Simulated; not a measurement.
# Au4Se8Na4, r2SCAN: a self-consistent calculation at fixed positions

Program: an electronic-structure code (development build), plane waves with its own PAW datasets. The cell is a known structure type with other elements put in, at an estimated volume, with no exact symmetry. It was generated, and needn't be a real material.

## Input

Lengths are in Å, energies in eV and positions fractional. Keys for the starting density, mixing and convergence are left out.

```yaml
crystal:
  lattice:
    - [7.07139101, 0.02628457, -0.11382432]
    - [0.03148427, 8.45738927, 0.01974754]
    - [-1.89230397, 0.00865876, 6.81892653]
  atoms:
    - { symbol: Au, position: [0.262181, 0.662232, 0.037876] }
    - { symbol: Au, position: [0.790935, 0.141575, 0.524998] }
    - { symbol: Au, position: [0.797003, 0.375282, 0.028058] }
    - { symbol: Au, position: [0.201251, 0.870952, 0.490881] }
    - { symbol: Se, position: [0.415195, 0.813346, 0.270573] }
    - { symbol: Se, position: [0.600663, 0.319917, 0.253325] }
    - { symbol: Se, position: [0.640421, 0.174485, 0.782573] }
    - { symbol: Se, position: [0.434527, 0.667642, 0.743183] }
    - { symbol: Na, position: [0.336654, 0.37886, 0.498032] }
    - { symbol: Na, position: [0.710217, 0.871295, 0.981086] }
    - { symbol: Na, position: [0.711292, 0.646325, 0.544945] }
    - { symbol: Na, position: [0.286836, 0.129039, 0.988954] }
    - { symbol: Se, position: [0.004406, 0.567999, 0.25371] }
    - { symbol: Se, position: [0.022942, 0.09119, 0.26782] }
    - { symbol: Se, position: [0.013682, 0.390976, 0.788797] }
    - { symbol: Se, position: [0.910277, 0.931286, 0.715934] }
kpoints:
  mp_grid: { grid: [3, 2, 3], shift: [0.5, 0.0, 0.5] }
magnetization:
  spin_polarized: false
scf:
  occupations: { method: fermi_dirac }
  lower_state_search: "off"
hamiltonian:
  pseudopotentials: { kind: paw }
  xc: r2scan
basis:
  ecutwfc: 500
```

## Result

- Free energy: -102438.6355 eV per cell, -6402.4147 eV per atom (its zero depends on the PAW datasets)
- Energy extrapolated to zero smearing: -102438.5836 eV per cell
- Valence electrons: 240
- k-points at the start of the run: 10
- Spin: not polarised

Electrons near each atom are the smooth valence density's integral over a sphere (radii in Å: Au 1.40, Se 1.40, Na 1.40). The spheres may overlap, only waves up to 11 Å⁻¹ are summed, and the values aren't ionic charges.

| Atom | Electrons |
|---|---|
| Au 1 | 17.98 |
| Au 2 | 18.07 |
| Au 3 | 17.97 |
| Au 4 | 17.77 |
| Se 5 | 15.46 |
| Se 6 | 15.12 |
| Se 7 | 15.18 |
| Se 8 | 14.97 |
| Na 9 | 8.21 |
| Na 10 | 8.28 |
| Na 11 | 8.28 |
| Na 12 | 8.18 |
| Se 13 | 14.93 |
| Se 14 | 14.92 |
| Se 15 | 14.88 |
| Se 16 | 15.21 |

Long-wave Fourier components of the smooth valence density, as the integral over the cell of the density times exp(-iG·r), in electrons:

| h k l | d, Å | Re | Im |
|---|---|---|---|
| 0 1 0 | 8.457 | 1.74 | -2.65 |
| 0 0 1 | 6.787 | -1.68 | -2.47 |
| 1 0 0 | 6.783 | 12.0 | 11.2 |
| 1 0 -1 | 5.666 | 15.7 | 2.37 |
| 1 1 0 | 5.313 | 55.4 | -7.70 |
| 0 1 1 | 5.306 | -21.6 | 2.56 |
| 0 1 -1 | 5.281 | -27.4 | -12.4 |
| 1 -1 0 | 5.270 | -43.1 | 17.3 |
| 1 1 -1 | 4.714 | -1.25 | -1.88 |
| 1 -1 -1 | 4.700 | 5.29 | -9.36 |
| 1 0 1 | 4.236 | -21.2 | -1.47 |
| 0 2 0 | 4.229 | -19.2 | 0.74 |
| 1 1 1 | 3.800 | -33.8 | -10.7 |
| 1 -1 1 | 3.775 | -45.9 | 14.6 |

This state isn't known to be the ground state.
